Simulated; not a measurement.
# SbCu3Se4, PBE +U: a self-consistent calculation at fixed positions

Program: an electronic-structure code (development build), plane waves with its own PAW datasets. The cell is a crystal's, with a point defect. It was generated, and needn't be a real material.

## Input

Lengths are in Å, energies in eV and positions fractional. Keys for the starting density, mixing and convergence are left out.

```yaml
crystal:
  lattice:
    - [0.016964, 5.546386, -0.013731]
    - [5.480832, 0.016964, 0.029398]
    - [2.719608, 2.795355, -5.590483]
  atoms:
    - { symbol: Sb, position: [0.485813, 0.495174, 0.013369], spin: 0.0 }
    - { symbol: Cu, position: [0.026513, 0.012124, 0.02751], spin: 1.0 }
    - { symbol: Se, position: [0.62296, 0.60462, 0.251047], spin: 0.0 }
    - { symbol: Se, position: [0.400023, 0.92156, 0.717588], spin: 0.0 }
    - { symbol: Se, position: [0.133116, 0.097555, 0.253891], spin: 0.0 }
    - { symbol: Se, position: [0.917623, 0.406757, 0.689872], spin: 0.0 }
    - { symbol: Cu, position: [0.727384, 0.220388, 0.50353], spin: 1.0 }
    - { symbol: Cu, position: [0.231362, 0.746319, 0.524309], spin: 1.0 }
kpoints:
  mp_grid: { grid: [4, 4, 3], shift: [0.5, 0.0, 0.0] }
magnetization:
  spin_polarized: true
scf:
  occupations: { method: gaussian, width: 0.208 }
  lower_state_search: "off"
hamiltonian:
  pseudopotentials: { kind: paw }
  xc: pbe
  hubbard:
    projectors: all-electron-ortho-atomic
    sites: [{ species: Cu, l: d, u_eff: 6.17 }]
total_charge: -1
basis:
  ecutwfc: 420
```

## Result

- Free energy: -48223.3694 eV per cell, -6027.9212 eV per atom (its zero depends on the PAW datasets)
- Energy extrapolated to zero smearing: -48223.3358 eV per cell
- Valence electrons: 137
- k-points at the start of the run: 24
- Spin: collinear, with every site's spin moment under 0.01 μB

Electrons near each atom are the smooth valence density's integral over a sphere (radii in Å: Sb 1.40, Cu 1.40, Se 1.40). The spheres may overlap, only waves up to 11 Å⁻¹ are summed, and the values aren't ionic charges.

| Atom | Electrons |
|---|---|
| Sb 1 | 13.37 |
| Cu 2 | 18.86 |
| Se 3 | 15.34 |
| Se 4 | 15.57 |
| Se 5 | 15.60 |
| Se 6 | 15.32 |
| Cu 7 | 19.20 |
| Cu 8 | 19.05 |

Long-wave Fourier components of the smooth valence density, as its integral over the cell times exp(-iG·r), in electrons:

| h k l | d, Å | Re | Im |
|---|---|---|---|
| 0 0 1 | 5.598 | -13.6 | -2.19 |
| 1 0 1 | 4.980 | 5.54 | -5.47 |
| 1 0 0 | 4.960 | 4.80 | -5.81 |
| 0 1 0 | 4.943 | 8.95 | -1.98 |
| 0 1 1 | 4.902 | 2.47 | -1.21 |
| 1 1 1 | 3.910 | -6.44 | -17.9 |
| 1 -1 0 | 3.886 | -5.85 | -6.69 |
| 1 1 0 | 3.212 | 45.9 | -38.5 |
| 1 -1 1 | 3.209 | 56.9 | -49.9 |
| 1 1 2 | 3.200 | 45.9 | 37.8 |
| 1 -1 -1 | 3.176 | 62.7 | 49.6 |
| 1 0 2 | 3.103 | 2.95 | -6.72 |
| 0 1 -1 | 3.100 | 5.65 | 0.93 |
| 1 0 -1 | 3.089 | 1.78 | -3.06 |

This state isn't known to be the ground state.
